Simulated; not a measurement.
# NaScSe2, PBE: a self-consistent calculation at fixed positions

Program: an electronic-structure code (development build), plane waves with its own PAW datasets. The cell is strained, with displaced atoms. It was generated, and needn't be a real material.

## Input

Lengths are in Å, energies in eV and positions fractional. Keys for the starting density, mixing and convergence are left out.

```yaml
crystal:
  lattice:
    - [1.984066, 3.410325, -0.030202]
    - [-1.929246, 3.378674, -0.025906]
    - [-0.02584, -2.320052, 7.072271]
  atoms:
    - { symbol: Na, position: [0.984748, 0.94834, 0.992649] }
    - { symbol: Sc, position: [0.528482, 0.48046, 0.493641] }
    - { symbol: Se, position: [0.286229, 0.222429, 0.740069] }
    - { symbol: Se, position: [0.728931, 0.724134, 0.226533] }
kpoints:
  mp_grid: { grid: [5, 5, 3], shift: [0.5, 0.0, 0.5] }
magnetization:
  spin_polarized: false
scf:
  occupations: { method: fermi_dirac }
  lower_state_search: "off"
hamiltonian:
  pseudopotentials: { kind: paw }
  xc: pbe
basis:
  ecutwfc: 420
```

## Result

- Free energy: -14566.0583 eV per cell, -3641.5146 eV per atom (its zero depends on the PAW datasets)
- Energy extrapolated to zero smearing: -14566.0577 eV per cell
- Valence electrons: 52
- k-points at the start of the run: 38
- Spin: not polarised

Electrons near each atom are the smooth valence density's integral over a sphere (radii in Å: Na 1.40, Sc 1.40, Se 1.40). The spheres may overlap, only waves up to 11 Å⁻¹ are summed, and the values aren't ionic charges.

| Atom | Electrons |
|---|---|
| Na 1 | 8.38 |
| Sc 2 | 9.25 |
| Se 3 | 15.05 |
| Se 4 | 15.02 |

Long-wave Fourier components of the smooth valence density, as its integral over the cell times exp(-iG·r), in electrons:

| h k l | d, Å | Re | Im |
|---|---|---|---|
| 0 0 1 | 7.053 | -0.03 | 0.11 |
| 0 0 2 | 3.526 | -9.49 | -3.81 |
| 1 0 0 | 3.365 | -3.98 | 2.08 |
| 1 1 -1 | 3.360 | 2.80 | 3.26 |
| 0 1 0 | 3.321 | 0.00 | 1.41 |
| 1 0 -1 | 3.258 | -9.17 | 2.36 |
| 1 1 0 | 3.216 | -9.51 | -0.28 |
| 0 1 -1 | 3.214 | -9.62 | 1.00 |
| 1 1 -2 | 2.878 | 33.2 | -0.60 |
| 1 0 1 | 2.856 | 32.9 | 1.27 |
| 0 1 1 | 2.832 | 32.1 | 8.96 |
| 1 0 -2 | 2.670 | 2.78 | 0.98 |
| 0 1 -2 | 2.643 | -1.20 | 1.29 |
| 1 1 1 | 2.627 | -4.07 | 1.99 |

This state isn't known to be the ground state.
